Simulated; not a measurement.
# La2In2O6, revPBE: a self-consistent calculation at fixed positions

Program: an electronic-structure code (development build), plane waves with its own PAW datasets. The cell is a known structure type with other elements put in, at an estimated volume. It was generated, and needn't be a real material.

## Input

Lengths are in Å, energies in eV and positions fractional. Keys for the starting density, mixing and convergence are left out.

```yaml
crystal:
  lattice:
    - [2.856116, 1.648979, 4.648791]
    - [-2.856116, 1.648979, 4.648791]
    - [0.0, -3.297957, 4.648791]
  atoms:
    - { symbol: La, position: [0.25, 0.25, 0.25] }
    - { symbol: La, position: [0.75, 0.75, 0.75] }
    - { symbol: In, position: [0.0, 0.0, 0.0] }
    - { symbol: In, position: [0.5, 0.5, 0.5] }
    - { symbol: O, position: [0.7781, 0.7219, 0.25] }
    - { symbol: O, position: [0.25, 0.7781, 0.7219] }
    - { symbol: O, position: [0.7219, 0.25, 0.7781] }
    - { symbol: O, position: [0.2219, 0.2781, 0.75] }
    - { symbol: O, position: [0.75, 0.2219, 0.2781] }
    - { symbol: O, position: [0.2781, 0.75, 0.2219] }
kpoints:
  mp_grid: { grid: [4, 4, 4], shift: [0.5, 0.5, 0.5] }
magnetization:
  spin_polarized: false
scf:
  occupations: { method: fermi_dirac }
  lower_state_search: "off"
hamiltonian:
  pseudopotentials: { kind: paw }
  xc: revpbe
basis:
  ecutwfc: 420
```

## Result

- Free energy: -27139.8726 eV per cell, -2713.9873 eV per atom (its zero depends on the PAW datasets)
- Energy extrapolated to zero smearing: -27139.8725 eV per cell
- Valence electrons: 84
- k-points at the start of the run: 10
- Spin: not polarised

Electrons near each atom are the smooth valence density's integral over a sphere (radii in Å: La 1.40, In 1.40, O 0.95). The spheres may overlap, only waves up to 11 Å⁻¹ are summed, and the values aren't ionic charges.

| Atom | Electrons |
|---|---|
| La 1 | 8.04 |
| La 2 | 8.04 |
| In 3 | 12.42 |
| In 4 | 12.42 |
| O 5 | 5.76 |
| O 6 | 5.76 |
| O 7 | 5.76 |
| O 8 | 5.76 |
| O 9 | 5.76 |
| O 10 | 5.76 |

Long-wave Fourier components of the smooth valence density, as the integral over the cell of the density times exp(-iG·r), in electrons:

| h k l | d, Å | Re | Im |
|---|---|---|---|
| 0 1 1 | 4.035 | 16.9 | 0.00 |
| 1 0 1 | 4.035 | 16.9 | 0.00 |
| 1 1 0 | 4.035 | 16.9 | 0.00 |
| 1 -1 0 | 2.856 | 12.7 | 0.00 |
| 0 1 -1 | 2.856 | 12.7 | 0.00 |
| 1 0 -1 | 2.856 | 12.7 | 0.00 |
| 1 2 1 | 2.850 | 13.2 | 0.00 |
| 2 1 1 | 2.850 | 13.2 | 0.00 |
| 1 1 2 | 2.850 | 13.2 | 0.00 |
| 0 2 1 | 2.433 | -5.42 | 0.00 |
| 2 0 1 | 2.433 | 5.42 | 0.00 |
| 1 2 0 | 2.433 | 5.42 | 0.00 |
| 2 1 0 | 2.433 | -5.42 | 0.00 |
| 0 1 2 | 2.433 | 5.42 | 0.00 |

This state isn't known to be the ground state.
